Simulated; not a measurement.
# S8PbMo6, PBE: a self-consistent calculation at fixed positions

Program: an electronic-structure code (development build), plane waves with its own PAW datasets. The cell is strained, with displaced atoms. It was generated, and needn't be a real material.

## Input

Lengths are in Å, energies in eV and positions fractional. Keys for the starting density, mixing and convergence are left out.

```yaml
crystal:
  lattice:
    - [4.741683, 2.60959, 3.996596]
    - [-4.59285, 2.561593, 3.850544]
    - [0.03285, -5.117881, 3.886456]
  atoms:
    - { symbol: S, position: [0.236038, 0.221546, 0.255783] }
    - { symbol: S, position: [0.744656, 0.756347, 0.731237] }
    - { symbol: S, position: [0.3973, 0.125989, 0.734299] }
    - { symbol: S, position: [0.740027, 0.370885, 0.141382] }
    - { symbol: S, position: [0.145236, 0.745225, 0.375843] }
    - { symbol: S, position: [0.623534, 0.890401, 0.287144] }
    - { symbol: S, position: [0.248267, 0.615172, 0.859073] }
    - { symbol: S, position: [0.879191, 0.267303, 0.606803] }
    - { symbol: Pb, position: [0.002479, 0.999065, 0.007889] }
    - { symbol: Mo, position: [0.249595, 0.421685, 0.582936] }
    - { symbol: Mo, position: [0.532013, 0.212605, 0.391345] }
    - { symbol: Mo, position: [0.397329, 0.544286, 0.223246] }
    - { symbol: Mo, position: [0.759419, 0.58613, 0.438411] }
    - { symbol: Mo, position: [0.456747, 0.750489, 0.555088] }
    - { symbol: Mo, position: [0.584751, 0.47389, 0.780296] }
kpoints:
  mp_grid: { grid: [3, 3, 3], shift: [0.5, 0.0, 0.0] }
magnetization:
  spin_polarized: false
scf:
  occupations: { method: fermi_dirac, width: 0.0269 }
  lower_state_search: "off"
hamiltonian:
  pseudopotentials: { kind: paw }
  xc: pbe
basis:
  ecutwfc: 420
```

## Result

- Free energy: -48864.7341 eV per cell, -3257.6489 eV per atom (its zero depends on the PAW datasets)
- Energy extrapolated to zero smearing: -48864.7262 eV per cell
- Valence electrons: 146
- k-points at the start of the run: 14
- Spin: not polarised

Electrons near each atom are the smooth valence density's integral over a sphere (radii in Å: S 1.32, Pb 1.40, Mo 1.40). The spheres may overlap, only waves up to 11 Å⁻¹ are summed, and the values aren't ionic charges.

| Atom | Electrons |
|---|---|
| S 1 | 5.65 |
| S 2 | 5.94 |
| S 3 | 5.51 |
| S 4 | 5.58 |
| S 5 | 5.53 |
| S 6 | 5.84 |
| S 7 | 5.66 |
| S 8 | 5.36 |
| Pb 9 | 11.80 |
| Mo 10 | 13.25 |
| Mo 11 | 13.27 |
| Mo 12 | 13.06 |
| Mo 13 | 13.28 |
| Mo 14 | 13.62 |
| Mo 15 | 13.21 |

Long-wave Fourier components of the smooth valence density, as its integral over the cell times exp(-iG·r), in electrons:

| h k l | d, Å | Re | Im |
|---|---|---|---|
| 1 0 0 | 6.718 | -32.4 | -2.21 |
| 0 1 0 | 6.512 | -29.5 | 1.70 |
| 0 0 1 | 6.412 | -30.0 | -2.98 |
| 1 0 1 | 4.768 | 20.6 | 0.69 |
| 1 1 0 | 4.687 | 16.9 | 0.52 |
| 1 -1 0 | 4.665 | 22.8 | 2.38 |
| 0 1 1 | 4.664 | 14.2 | -7.81 |
| 1 0 -1 | 4.519 | 21.5 | -1.56 |
| 0 1 -1 | 4.479 | 19.3 | 1.56 |
| 1 1 1 | 3.910 | 27.5 | 1.20 |
| 1 -1 1 | 3.788 | 6.29 | 1.19 |
| 1 -1 -1 | 3.757 | 12.3 | -5.85 |
| 1 1 -1 | 3.669 | 12.5 | 2.61 |
| 2 0 0 | 3.359 | 0.89 | 1.35 |

This state isn't known to be the ground state.
